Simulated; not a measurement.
# NaCl, a composed functional: a self-consistent calculation at fixed positions

Program: an electronic-structure code (development build), plane waves with its own PAW datasets. The cell is strained, with displaced atoms. It was generated, and needn't be a real material.

## Input

Lengths are in Å, energies in eV and positions fractional. Keys for the starting density, mixing and convergence are left out.

```yaml
crystal:
  lattice:
    - [0.001451, 2.771312, 2.779733]
    - [2.786847, -0.009225, 2.790408]
    - [2.794266, 2.789407, -0.016644]
  atoms:
    - { symbol: Na, position: [0.036925, 0.979825, 0.025004] }
    - { symbol: Cl, position: [0.579686, 0.502214, 0.474505] }
kpoints:
  mp_grid: { grid: [6, 6, 6], shift: [0.5, 0.0, 0.5] }
magnetization:
  spin_polarized: false
scf:
  occupations: { method: fermi_dirac }
  lower_state_search: "off"
hamiltonian:
  pseudopotentials: { kind: paw }
  xc: { exchange: rpw86, correlation: pbe }
basis:
  ecutwfc: 420
```

## Result

- Free energy: -2594.0375 eV per cell, -1297.0188 eV per atom (its zero depends on the PAW datasets)
- Energy extrapolated to zero smearing: -2594.0375 eV per cell
- Valence electrons: 16
- k-points at the start of the run: 108
- Spin: not polarised

Electrons near each atom are the smooth valence density's integral over a sphere (radii in Å: Na 1.40, Cl 1.28). The spheres may overlap, only waves up to 11 Å⁻¹ are summed, and the values aren't ionic charges.

| Atom | Electrons |
|---|---|
| Na 1 | 8.30 |
| Cl 2 | 6.26 |

Long-wave Fourier components of the smooth valence density, as its integral over the cell times exp(-iG·r), in electrons:

| h k l | d, Å | Re | Im |
|---|---|---|---|
| 0 0 1 | 3.237 | 2.87 | -1.72 |
| 0 1 0 | 3.226 | 2.86 | 0.93 |
| 1 1 1 | 3.212 | 2.93 | -0.41 |
| 1 0 0 | 3.209 | 3.23 | 0.32 |
| 1 1 0 | 2.793 | 9.20 | -2.25 |
| 0 1 1 | 2.790 | 9.60 | 0.27 |
| 1 0 1 | 2.785 | 8.96 | -3.51 |
| 0 1 -1 | 1.982 | 6.39 | 1.25 |
| 1 0 -1 | 1.976 | 6.30 | -1.20 |
| 1 1 2 | 1.974 | 6.11 | -2.40 |
| 1 2 1 | 1.972 | 6.44 | -1.18 |
| 1 -1 0 | 1.968 | 6.07 | -2.46 |
| 2 1 1 | 1.963 | 5.46 | -3.46 |
| 1 1 -1 | 1.690 | 4.11 | 0.63 |

This state isn't known to be the ground state.
